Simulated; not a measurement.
# Li5Sn2, PBE0: a self-consistent calculation at fixed positions

Program: an electronic-structure code (development build), plane waves with its own PAW datasets. The cell is a crystal's, with a point defect. It was generated, and needn't be a real material.

## Input

Lengths are in Å, energies in eV and positions fractional. Keys for the starting density, mixing and convergence are left out.

```yaml
crystal:
  lattice:
    - [2.330403, 4.079393, 0.0383]
    - [-2.352706, 4.09227, 0.011145]
    - [0.045302, -2.684079, 6.531777]
  atoms:
    - { symbol: Li, position: [0.083026, 0.072709, 0.220079] }
    - { symbol: Sn, position: [0.916834, 0.931998, 0.772451] }
    - { symbol: Li, position: [0.503443, 0.499982, 0.498111] }
    - { symbol: Li, position: [0.209424, 0.215166, 0.631029] }
    - { symbol: Sn, position: [0.769256, 0.792888, 0.375294] }
    - { symbol: Li, position: [0.332352, 0.365758, 0.048924] }
    - { symbol: Li, position: [0.650534, 0.646816, 0.942907] }
kpoints:
  mp_grid: { grid: [3, 3, 2], shift: [0, 0, 0] }
magnetization:
  spin_polarized: false
scf:
  occupations: { method: fermi_dirac, width: 0.0131 }
hamiltonian:
  pseudopotentials: { kind: paw }
  xc: pbe0
basis:
  ecutwfc: 420
```

## Result

The hybrid ran on the mesh above. Its free energy and density were then corrected to a 5×5×3 mesh, by adding the change that a PBE run showed between the two meshes.

- Free energy: -13081.7526 eV per cell, -1868.8218 eV per atom (its zero depends on the PAW datasets)
- Valence electrons: 43
- k-points at the start of the run: 10
- Spin: not polarised

Electrons near each atom are the smooth valence density's integral over a sphere (radii in Å: Li 1.40, Sn 1.40). The spheres may overlap, only waves up to 11 Å⁻¹ are summed, and the values aren't ionic charges.

| Atom | Electrons |
|---|---|
| Li 1 | 2.70 |
| Sn 2 | 12.36 |
| Li 3 | 2.70 |
| Li 4 | 2.71 |
| Sn 5 | 12.38 |
| Li 6 | 2.52 |
| Li 7 | 2.68 |

Long-wave Fourier components of the smooth valence density, as its integral over the cell times exp(-iG·r), in electrons:

| h k l | d, Å | Re | Im |
|---|---|---|---|
| 0 0 1 | 6.548 | -5.94 | 2.93 |
| 1 1 -1 | 3.990 | 10.6 | -10.9 |
| 0 1 0 | 3.985 | 9.36 | 10.9 |
| 1 0 0 | 3.982 | 7.87 | 11.8 |
| 1 1 0 | 3.789 | -3.23 | 8.84 |
| 0 1 -1 | 3.768 | -3.12 | -10.2 |
| 1 0 -1 | 3.725 | -1.01 | -11.0 |
| 0 0 2 | 3.274 | -5.54 | 9.01 |
| 1 0 1 | 3.151 | 1.46 | 0.78 |
| 0 1 1 | 3.129 | 1.07 | 0.57 |
| 1 1 -2 | 3.122 | -0.25 | 0.10 |
| 1 1 1 | 2.849 | 0.25 | 6.47 |
| 0 1 -2 | 2.833 | 0.23 | -5.13 |
| 1 0 -2 | 2.799 | 1.42 | -4.31 |

This state isn't known to be the ground state.
